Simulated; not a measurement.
# O2Be2Br6, r2SCAN with spin-orbit coupling: a self-consistent calculation at fixed positions

Program: an electronic-structure code (development build), plane waves with its own PAW datasets. The cell is a known structure type with other elements put in, at an estimated volume. It was generated, and needn't be a real material.

## Input

Lengths are in Å, energies in eV and positions fractional. Keys for the starting density, mixing and convergence are left out.

```yaml
crystal:
  lattice:
    - [0.0, 3.676635, 0.0]
    - [8.030944, -1.838317, 0.0]
    - [3.559146, 0.0, -8.119521]
  atoms:
    - { symbol: O, position: [0.731, 0.462, 0.579] }
    - { symbol: O, position: [0.269, 0.538, 0.421] }
    - { symbol: Be, position: [0.196, 0.392, 0.6849] }
    - { symbol: Be, position: [0.804, 0.608, 0.3151] }
    - { symbol: Br, position: [0.33, 0.66, 0.7505] }
    - { symbol: Br, position: [0.67, 0.34, 0.2495] }
    - { symbol: Br, position: [0.6169, 0.2338, 0.9341] }
    - { symbol: Br, position: [0.3831, 0.7662, 0.0659] }
    - { symbol: Br, position: [0.0479, 0.0958, 0.6497] }
    - { symbol: Br, position: [0.9521, 0.9042, 0.3503] }
kpoints:
  mp_grid: { grid: [5, 3, 3], shift: [0.0, 0.0, 0.5] }
magnetization:
  noncollinear: true
  spin_orbit: true
scf:
  occupations: { method: fermi_dirac }
hamiltonian:
  pseudopotentials: { kind: paw_fr }
  xc: r2scan
basis:
  ecutwfc: 500
```

## Result

- Free energy: -18054.2301 eV per cell, -1805.4230 eV per atom (its zero depends on the PAW datasets)
- Energy extrapolated to zero smearing: -18053.9783 eV per cell
- Valence electrons: 58
- k-points at the start of the run: 23
- Spin: spinor wavefunctions, with every site's spin moment under 0.01 μB

Electrons near each atom are the smooth valence density's integral over a sphere (radii in Å: O 0.95, Be 1.31, Br 1.40). The spheres may overlap, only waves up to 11 Å⁻¹ are summed, and the values aren't ionic charges.

| Atom | Electrons |
|---|---|
| O 1 | 5.37 |
| O 2 | 5.37 |
| Be 3 | 1.43 |
| Be 4 | 1.43 |
| Br 5 | 5.84 |
| Br 6 | 5.84 |
| Br 7 | 5.85 |
| Br 8 | 5.85 |
| Br 9 | 5.84 |
| Br 10 | 5.84 |

Long-wave Fourier components of the smooth valence density, as its integral over the cell times exp(-iG·r), in electrons:

| h k l | d, Å | Re | Im |
|---|---|---|---|
| 0 0 1 | 8.120 | -7.38 | 0.00 |
| 0 1 0 | 7.355 | -8.72 | 0.00 |
| 0 1 1 | 7.035 | 9.02 | 0.00 |
| 0 1 -1 | 4.608 | 3.49 | 0.00 |
| 0 1 2 | 4.374 | -2.56 | 0.00 |
| 0 0 2 | 4.060 | -0.79 | 0.00 |
| 0 2 1 | 4.009 | -6.09 | 0.00 |
| 0 2 0 | 3.678 | 1.02 | 0.00 |
| 1 0 0 | 3.567 | -2.65 | 0.00 |
| 1 -1 0 | 3.567 | -2.65 | 0.00 |
| 0 2 2 | 3.517 | 1.07 | 0.00 |
| 1 0 1 | 3.389 | -5.46 | 0.00 |
| 1 -1 -1 | 3.389 | -5.46 | 0.00 |
| 1 0 -1 | 3.155 | -8.24 | 0.00 |

A later search on this cell and these settings reached a lower state, so the state above isn't the ground state.
